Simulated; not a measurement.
# O6CoReK2, r2SCAN0: a self-consistent calculation at fixed positions

Program: an electronic-structure code (development build), plane waves with its own PAW datasets. The cell is a known structure type with other elements put in, at an estimated volume. It was generated, and needn't be a real material.

## Input

Lengths are in Å, energies in eV and positions fractional. Keys for the starting density, mixing and convergence are left out.

```yaml
crystal:
  lattice:
    - [0.0, 5.776093, 0.0]
    - [5.776093, 0.0, 0.0]
    - [2.888046, 2.888046, -4.12802]
  atoms:
    - { symbol: O, position: [0.2282, 0.2897, 0.0] }
    - { symbol: O, position: [0.2897, 0.7718, 0.0] }
    - { symbol: O, position: [0.7718, 0.7103, 0.0] }
    - { symbol: O, position: [0.7103, 0.2282, 0.0] }
    - { symbol: Co, position: [0.0, 0.0, 0.0] }
    - { symbol: Re, position: [0.5, 0.5, 0.0] }
    - { symbol: K, position: [0.75, 0.25, 0.5] }
    - { symbol: K, position: [0.25, 0.75, 0.5] }
    - { symbol: O, position: [0.2575, 0.2575, 0.485] }
    - { symbol: O, position: [0.7425, 0.7425, 0.515] }
kpoints:
  mp_grid: { grid: [2, 2, 3], shift: [0, 0, 0] }
magnetization:
  spin_polarized: false
scf:
  occupations: { method: fermi_dirac }
hamiltonian:
  pseudopotentials: { kind: paw }
  xc: r2scan0
basis:
  ecutwfc: 500
```

## Result

The hybrid ran on the mesh above. Its free energy and density were then corrected to a 4×4×4 mesh, by adding the change that an r2SCAN run showed between the two meshes.

- Free energy: -22496.1870 eV per cell, -2249.6187 eV per atom (its zero depends on the PAW datasets)
- Valence electrons: 86
- k-points at the start of the run: 8
- Spin: not polarised

Electrons near each atom are the smooth valence density's integral over a sphere (radii in Å: O 0.95, Co 1.39, Re 1.40, K 1.40). The spheres may overlap, only waves up to 11 Å⁻¹ are summed, and the values aren't ionic charges.

| Atom | Electrons |
|---|---|
| O 1 | 5.64 |
| O 2 | 5.64 |
| O 3 | 5.64 |
| O 4 | 5.64 |
| Co 5 | 16.05 |
| Re 6 | 13.73 |
| K 7 | 7.87 |
| K 8 | 7.87 |
| O 9 | 5.63 |
| O 10 | 5.63 |

Long-wave Fourier components of the smooth valence density, as its integral over the cell times exp(-iG·r), in electrons:

| h k l | d, Å | Re | Im |
|---|---|---|---|
| 0 1 0 | 4.733 | 1.74 | 0.00 |
| 0 1 1 | 4.733 | 1.74 | 0.00 |
| 1 0 0 | 4.733 | 1.74 | 0.00 |
| 1 0 1 | 4.733 | 1.74 | 0.00 |
| 0 0 1 | 4.128 | 21.7 | 0.00 |
| 1 -1 0 | 4.084 | 20.9 | 0.00 |
| 1 1 1 | 4.084 | 20.9 | 0.00 |
| 1 1 0 | 2.903 | 20.0 | 0.00 |
| 1 1 2 | 2.903 | 20.0 | 0.00 |
| 1 -1 1 | 2.903 | 20.0 | 0.00 |
| 1 -1 -1 | 2.903 | 20.0 | 0.00 |
| 0 2 1 | 2.888 | 21.9 | 0.00 |
| 2 0 1 | 2.888 | 21.9 | 0.00 |
| 0 1 2 | 2.484 | 5.09 | 0.00 |

This state isn't known to be the ground state.
